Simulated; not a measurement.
# Na2As2Li, PBE: a self-consistent calculation at fixed positions

Program: an electronic-structure code (development build), plane waves with its own PAW datasets. The cell is a known structure type with other elements put in, then strained and with its atoms displaced. It was generated, and needn't be a real material.

## Input

Lengths are in Å, energies in eV and positions fractional. Keys for the starting density, mixing and convergence are left out.

```yaml
crystal:
  lattice:
    - [5.3e-05, 3.45111, 0.00101]
    - [5.070969, 7.7e-05, -0.00046]
    - [2.535992, 1.724041, -5.302768]
  atoms:
    - { symbol: Na, position: [0.299535, 0.304466, 0.369998] }
    - { symbol: Na, position: [0.699257, 0.663598, 0.627603] }
    - { symbol: As, position: [0.290153, 0.843273, 0.324003] }
    - { symbol: As, position: [0.6444, 0.170496, 0.71691] }
    - { symbol: Li, position: [0.016089, 0.005071, 0.99447] }
kpoints:
  mp_grid: { grid: [6, 4, 4], shift: [0.0, 0.0, 0.0] }
magnetization:
  spin_polarized: false
scf:
  occupations: { method: fermi_dirac }
  lower_state_search: "off"
hamiltonian:
  pseudopotentials: { kind: paw }
  xc: pbe
basis:
  ecutwfc: 420
```

## Result

- Free energy: -12887.3066 eV per cell, -2577.4613 eV per atom (its zero depends on the PAW datasets)
- Energy extrapolated to zero smearing: -12887.2730 eV per cell
- Valence electrons: 51
- k-points at the start of the run: 52
- Spin: not polarised

Electrons near each atom are the smooth valence density's integral over a sphere (radii in Å: Na 1.40, As 1.40, Li 1.40). The spheres may overlap, only waves up to 11 Å⁻¹ are summed, and the values aren't ionic charges.

| Atom | Electrons |
|---|---|
| Na 1 | 8.72 |
| Na 2 | 8.93 |
| As 3 | 14.11 |
| As 4 | 14.11 |
| Li 5 | 3.34 |

Long-wave Fourier components of the smooth valence density, as its integral over the cell times exp(-iG·r), in electrons:

| h k l | d, Å | Re | Im |
|---|---|---|---|
| 0 0 1 | 5.303 | -17.1 | 1.12 |
| 0 1 1 | 4.575 | 12.6 | -3.30 |
| 0 1 0 | 4.575 | 8.76 | -1.31 |
| 1 0 0 | 3.282 | -11.6 | -2.20 |
| 1 0 1 | 3.281 | -19.5 | -1.36 |
| 0 1 2 | 2.900 | -3.77 | 6.92 |
| 0 1 -1 | 2.900 | -5.03 | -0.62 |
| 1 1 1 | 2.853 | -4.13 | 0.62 |
| 1 -1 0 | 2.853 | -4.06 | -6.13 |
| 0 0 2 | 2.651 | -12.8 | 3.82 |
| 0 2 1 | 2.535 | 30.6 | -1.27 |
| 1 -1 -1 | 2.513 | -1.04 | 3.47 |
| 1 1 0 | 2.513 | 2.26 | 0.38 |
| 1 1 2 | 2.512 | -4.43 | -1.26 |

This state isn't known to be the ground state.
